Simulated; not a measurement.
# Te15GeMn16, PBE +U: a self-consistent calculation at fixed positions

Program: an electronic-structure code (development build), plane waves with its own PAW datasets. The cell is a crystal's, with a point defect. It was generated, and needn't be a real material.

## Input

Lengths are in Å, energies in eV and positions fractional. Keys for the starting density, mixing and convergence are left out.

```yaml
crystal:
  lattice:
    - [6.002465, 3.518841, -0.034676]
    - [-4.057029, 7.133612, -0.058305]
    - [-0.008921, -0.113891, 12.579109]
  atoms:
    - { symbol: Te, position: [0.160861, 0.244398, 0.10686] }
    - { symbol: Te, position: [0.137605, 0.209807, 0.62791] }
    - { symbol: Te, position: [0.176875, 0.740493, 0.110158] }
    - { symbol: Te, position: [0.151533, 0.775366, 0.643994] }
    - { symbol: Te, position: [0.680632, 0.99865, 0.115579] }
    - { symbol: Te, position: [0.677277, 0.996218, 0.623212] }
    - { symbol: Te, position: [0.659903, 0.518997, 0.134283] }
    - { symbol: Te, position: [0.684893, 0.473034, 0.607793] }
    - { symbol: Te, position: [0.341303, 0.998832, 0.366455] }
    - { symbol: Te, position: [0.33867, 0.005153, 0.868344] }
    - { symbol: Te, position: [0.331718, 0.495462, 0.368355] }
    - { symbol: Te, position: [0.324328, 0.492396, 0.883444] }
    - { symbol: Te, position: [0.843832, 0.248736, 0.390302] }
    - { symbol: Ge, position: [0.814914, 0.250053, 0.860792] }
    - { symbol: Te, position: [0.830764, 0.769638, 0.390907] }
    - { symbol: Te, position: [0.838761, 0.749717, 0.875971] }
    - { symbol: Mn, position: [0.018425, 0.996727, 0.014648] }
    - { symbol: Mn, position: [0.007865, 0.983775, 0.497946] }
    - { symbol: Mn, position: [0.004189, 0.502199, 0.991505] }
    - { symbol: Mn, position: [0.974897, 0.494556, 0.502986] }
    - { symbol: Mn, position: [0.485415, 0.247975, 0.017013] }
    - { symbol: Mn, position: [0.481926, 0.247479, 0.497801] }
    - { symbol: Mn, position: [0.464691, 0.75901, 0.006509] }
    - { symbol: Mn, position: [0.478207, 0.752592, 0.497949] }
    - { symbol: Mn, position: [0.007915, 0.996576, 0.25132] }
    - { symbol: Mn, position: [0.988344, 0.987621, 0.741175] }
    - { symbol: Mn, position: [0.999288, 0.511999, 0.264258] }
    - { symbol: Mn, position: [0.013294, 0.501392, 0.757129] }
    - { symbol: Mn, position: [0.503414, 0.241958, 0.253167] }
    - { symbol: Mn, position: [0.492317, 0.244536, 0.749643] }
    - { symbol: Mn, position: [0.49845, 0.7439, 0.243955] }
    - { symbol: Mn, position: [0.491924, 0.750259, 0.75718] }
kpoints:
  mp_grid: { grid: [3, 3, 2], shift: [0.0, 0.5, 0.5] }
magnetization:
  spin_polarized: false
scf:
  occupations: { method: gaussian, width: 0.1541 }
  lower_state_search: "off"
hamiltonian:
  pseudopotentials: { kind: paw }
  xc: pbe
  hubbard:
    projectors: all-electron-ortho-atomic
    sites: [{ species: Mn, l: d, u_eff: 5.69 }]
basis:
  ecutwfc: 420
```

## Result

- Free energy: -171289.1830 eV per cell, -5352.7870 eV per atom (its zero depends on the PAW datasets)
- Energy extrapolated to zero smearing: -171289.0859 eV per cell
- Valence electrons: 494
- k-points at the start of the run: 9
- Spin: not polarised

Electrons near each atom are the smooth valence density's integral over a sphere (radii in Å: Te 1.40, Ge 1.40, Mn 1.40). The spheres may overlap, only waves up to 11 Å⁻¹ are summed, and the values aren't ionic charges.

| Atom | Electrons |
|---|---|
| Te 1 | 14.23 |
| Te 2 | 14.18 |
| Te 3 | 14.26 |
| Te 4 | 14.26 |
| Te 5 | 14.18 |
| Te 6 | 14.17 |
| Te 7 | 14.15 |
| Te 8 | 14.21 |
| Te 9 | 14.23 |
| Te 10 | 14.18 |
| Te 11 | 14.17 |
| Te 12 | 14.18 |
| Te 13 | 14.18 |
| Ge 14 | 12.58 |
| Te 15 | 14.19 |
| Te 16 | 14.15 |
| Mn 17 | 14.37 |
| Mn 18 | 14.40 |
| Mn 19 | 14.23 |
| Mn 20 | 14.27 |
| Mn 21 | 14.20 |
| Mn 22 | 14.23 |
| Mn 23 | 14.30 |
| Mn 24 | 14.15 |
| Mn 25 | 14.15 |
| Mn 26 | 14.51 |
| Mn 27 | 14.15 |
| Mn 28 | 14.19 |
| Mn 29 | 14.15 |
| Mn 30 | 14.15 |
| Mn 31 | 14.29 |
| Mn 32 | 14.17 |

Eigenvalues of the Hubbard occupation matrices (for one spin):

- Mn 17 3d: 0.10 0.14 0.85 0.95 0.96
- Mn 18 3d: 0.12 0.29 0.54 0.97 0.98
- Mn 19 3d: 0.04 0.16 0.77 0.97 0.97
- Mn 20 3d: 0.07 0.17 0.69 0.97 0.98
- Mn 21 3d: 0.07 0.13 0.74 0.97 0.98
- Mn 22 3d: 0.09 0.11 0.88 0.96 0.96
- Mn 23 3d: 0.09 0.17 0.70 0.97 0.98
- Mn 24 3d: 0.07 0.08 0.93 0.95 0.96
- Mn 25 3d: 0.07 0.10 0.89 0.97 0.97
- Mn 26 3d: 0.10 0.27 0.62 0.97 0.97
- Mn 27 3d: 0.06 0.10 0.92 0.96 0.96
- Mn 28 3d: 0.08 0.09 0.90 0.95 0.96
- Mn 29 3d: 0.07 0.10 0.86 0.97 0.97
- Mn 30 3d: 0.04 0.11 0.82 0.96 0.98
- Mn 31 3d: 0.08 0.12 0.93 0.94 0.95
- Mn 32 3d: 0.07 0.10 0.93 0.95 0.96

Long-wave Fourier components of the smooth valence density, as its integral over the cell times exp(-iG·r), in electrons:

| h k l | d, Å | Re | Im |
|---|---|---|---|
| 0 0 1 | 12.578 | -1.45 | -0.08 |
| 0 1 0 | 8.205 | 9.96 | 4.07 |
| 1 0 0 | 6.957 | 4.71 | -7.72 |
| 0 1 -1 | 6.918 | -5.22 | 1.64 |
| 0 1 1 | 6.827 | -2.91 | 9.85 |
| 0 0 2 | 6.289 | 5.87 | -2.08 |
| 1 0 -1 | 6.114 | -5.17 | -22.8 |
| 1 0 1 | 6.062 | -6.46 | -5.35 |
| 1 1 0 | 5.341 | 3.90 | 0.32 |
| 1 -1 0 | 5.273 | -1.54 | -7.22 |
| 0 1 -2 | 5.027 | -0.65 | 9.22 |
| 0 1 2 | 4.957 | -3.45 | -13.6 |
| 1 1 -1 | 4.947 | -2.71 | 7.02 |
| 1 1 1 | 4.886 | -6.15 | 5.55 |

This state isn't known to be the ground state.
